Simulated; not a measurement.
# F12Ti2Ag2, r2SCAN: a self-consistent calculation at fixed positions

Program: an electronic-structure code (development build), plane waves with its own PAW datasets. The cell is a slab in vacuum. It was generated, and needn't be a real material.

## Input

Lengths are in Å, energies in eV and positions fractional. Keys for the starting density, mixing and convergence are left out.

```yaml
crystal:
  lattice:
    - [5.047423, 0.0, 0.0]
    - [0.327239, 5.698974, 0.0]
    - [0.0, 0.0, 23.56637371]
  atoms:
    - { symbol: F, position: [0.495716, 0.345084, 0.36068341] }
    - { symbol: F, position: [0.986412, 0.729615, 0.52595333] }
    - { symbol: F, position: [0.276321, 0.831301, 0.37987458] }
    - { symbol: F, position: [0.761066, 0.208584, 0.54590287] }
    - { symbol: Ti, position: [0.130971, 0.772648, 0.45252496] }
    - { symbol: Ti, position: [0.608633, 0.176945, 0.61698852] }
    - { symbol: F, position: [0.963874, 0.495388, 0.43346492] }
    - { symbol: F, position: [0.446101, 0.900547, 0.59933843] }
    - { symbol: F, position: [0.306113, 0.057704, 0.47156946] }
    - { symbol: F, position: [0.784365, 0.449342, 0.63842844] }
    - { symbol: F, position: [0.432162, 0.603359, 0.47329303] }
    - { symbol: F, position: [0.903096, 0.9999, 0.63931659] }
    - { symbol: F, position: [0.82571, 0.967637, 0.42963318] }
    - { symbol: F, position: [0.311445, 0.365267, 0.59847259] }
    - { symbol: Ag, position: [0.634877, 0.291623, 0.4548136] }
    - { symbol: Ag, position: [0.114478, 0.675303, 0.61611794] }
kpoints:
  mp_grid: { grid: [4, 3, 1], shift: [0.5, 0.0, 0.0] }
magnetization:
  spin_polarized: false
scf:
  occupations: { method: gaussian, width: 0.1777 }
  lower_state_search: "off"
hamiltonian:
  pseudopotentials: { kind: paw }
  xc: r2scan
efield:
  axis: 3
  dipole_correction: true
basis:
  ecutwfc: 500
```

## Result

- Free energy: -29938.0313 eV per cell, -1871.1270 eV per atom (its zero depends on the PAW datasets)
- Energy extrapolated to zero smearing: -29937.9129 eV per cell
- Valence electrons: 146
- k-points at the start of the run: 6
- Spin: not polarised

Electrons near each atom are the smooth valence density's integral over a sphere (radii in Å: F 0.96, Ti 1.40, Ag 1.40). The spheres may overlap, only waves up to 11 Å⁻¹ are summed, and the values aren't ionic charges.

| Atom | Electrons |
|---|---|
| F 1 | 6.43 |
| F 2 | 6.75 |
| F 3 | 6.63 |
| F 4 | 6.70 |
| Ti 5 | 12.07 |
| Ti 6 | 12.11 |
| F 7 | 6.73 |
| F 8 | 6.73 |
| F 9 | 6.72 |
| F 10 | 6.74 |
| F 11 | 6.78 |
| F 12 | 6.77 |
| F 13 | 6.71 |
| F 14 | 6.78 |
| Ag 15 | 17.82 |
| Ag 16 | 18.05 |

Long-wave Fourier components of the smooth valence density, as the integral over the cell of the density times exp(-iG·r), in electrons:

| h k l | d, Å | Re | Im |
|---|---|---|---|
| 0 0 1 | 23.566 | -122 | 15.1 |
| 0 0 2 | 11.783 | 63.6 | -17.1 |
| 0 0 3 | 7.856 | -1.65 | 1.47 |
| 0 0 4 | 5.892 | -35.0 | 24.7 |
| 0 1 0 | 5.699 | -3.58 | 0.15 |
| 0 1 1 | 5.539 | 0.41 | -0.03 |
| 0 1 -1 | 5.539 | 4.89 | -0.24 |
| 0 1 2 | 5.130 | 2.37 | -0.25 |
| 0 1 -2 | 5.130 | -3.55 | -0.20 |
| 1 0 0 | 5.039 | -0.44 | 1.17 |
| 1 0 1 | 4.928 | -2.88 | 7.88 |
| 1 0 -1 | 4.928 | 4.10 | -10.0 |
| 0 0 5 | 4.713 | 36.4 | -47.8 |
| 1 0 2 | 4.633 | 1.79 | -9.48 |

This state isn't known to be the ground state.
